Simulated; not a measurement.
# Ni2Y, PBE: a self-consistent calculation at fixed positions

Program: an electronic-structure code (development build), plane waves with its own PAW datasets. The cell is a known structure type with other elements put in, then strained and with its atoms displaced. It was generated, and needn't be a real material.

## Input

Lengths are in Å, energies in eV and positions fractional. Keys for the starting density, mixing and convergence are left out.

```yaml
crystal:
  lattice:
    - [1.94895, 3.376278, 0.03975]
    - [-1.906564, 3.351806, 0.008612]
    - [0.030192, 0.027073, 3.746271]
  atoms:
    - { symbol: Ni, position: [0.390015, 0.328523, 0.507595] }
    - { symbol: Ni, position: [0.617145, 0.68999, 0.509364] }
    - { symbol: "Y", position: [0.060758, 0.931905, 0.074419] }
kpoints:
  mp_grid: { grid: [5, 5, 5], shift: [0.5, 0.0, 0.0] }
magnetization:
  spin_polarized: false
scf:
  occupations: { method: fermi_dirac }
  lower_state_search: "off"
hamiltonian:
  pseudopotentials: { kind: paw }
  xc: pbe
basis:
  ecutwfc: 420
```

## Result

- Free energy: -15528.1676 eV per cell, -5176.0559 eV per atom (its zero depends on the PAW datasets)
- Energy extrapolated to zero smearing: -15528.1327 eV per cell
- Valence electrons: 47
- k-points at the start of the run: 63
- Spin: not polarised

Electrons near each atom are the smooth valence density's integral over a sphere (radii in Å: Ni 1.38, Y 1.40). The spheres may overlap, only waves up to 11 Å⁻¹ are summed, and the values aren't ionic charges.

| Atom | Electrons |
|---|---|
| Ni 1 | 18.28 |
| Ni 2 | 18.30 |
| Y 3 | 9.05 |

Long-wave Fourier components of the smooth valence density, as its integral over the cell times exp(-iG·r), in electrons:

| h k l | d, Å | Re | Im |
|---|---|---|---|
| 0 0 1 | 3.746 | -24.0 | -1.43 |
| 1 1 0 | 3.364 | -1.86 | 0.91 |
| 1 0 0 | 3.363 | -16.2 | -1.76 |
| 0 1 0 | 3.327 | -6.64 | 3.16 |
| 1 0 1 | 2.529 | 21.4 | -4.52 |
| 1 1 1 | 2.521 | 10.7 | -2.62 |
| 0 1 -1 | 2.496 | 13.1 | 3.14 |
| 1 1 -1 | 2.485 | 10.1 | 1.83 |
| 0 1 1 | 2.479 | 14.2 | -1.29 |
| 1 0 -1 | 2.477 | 22.6 | 0.91 |
| 2 1 0 | 1.949 | 19.6 | -2.64 |
| 1 2 0 | 1.928 | 22.2 | -1.58 |
| 1 -1 0 | 1.927 | 20.2 | -1.20 |
| 0 0 2 | 1.873 | 21.0 | -4.00 |

This state isn't known to be the ground state.
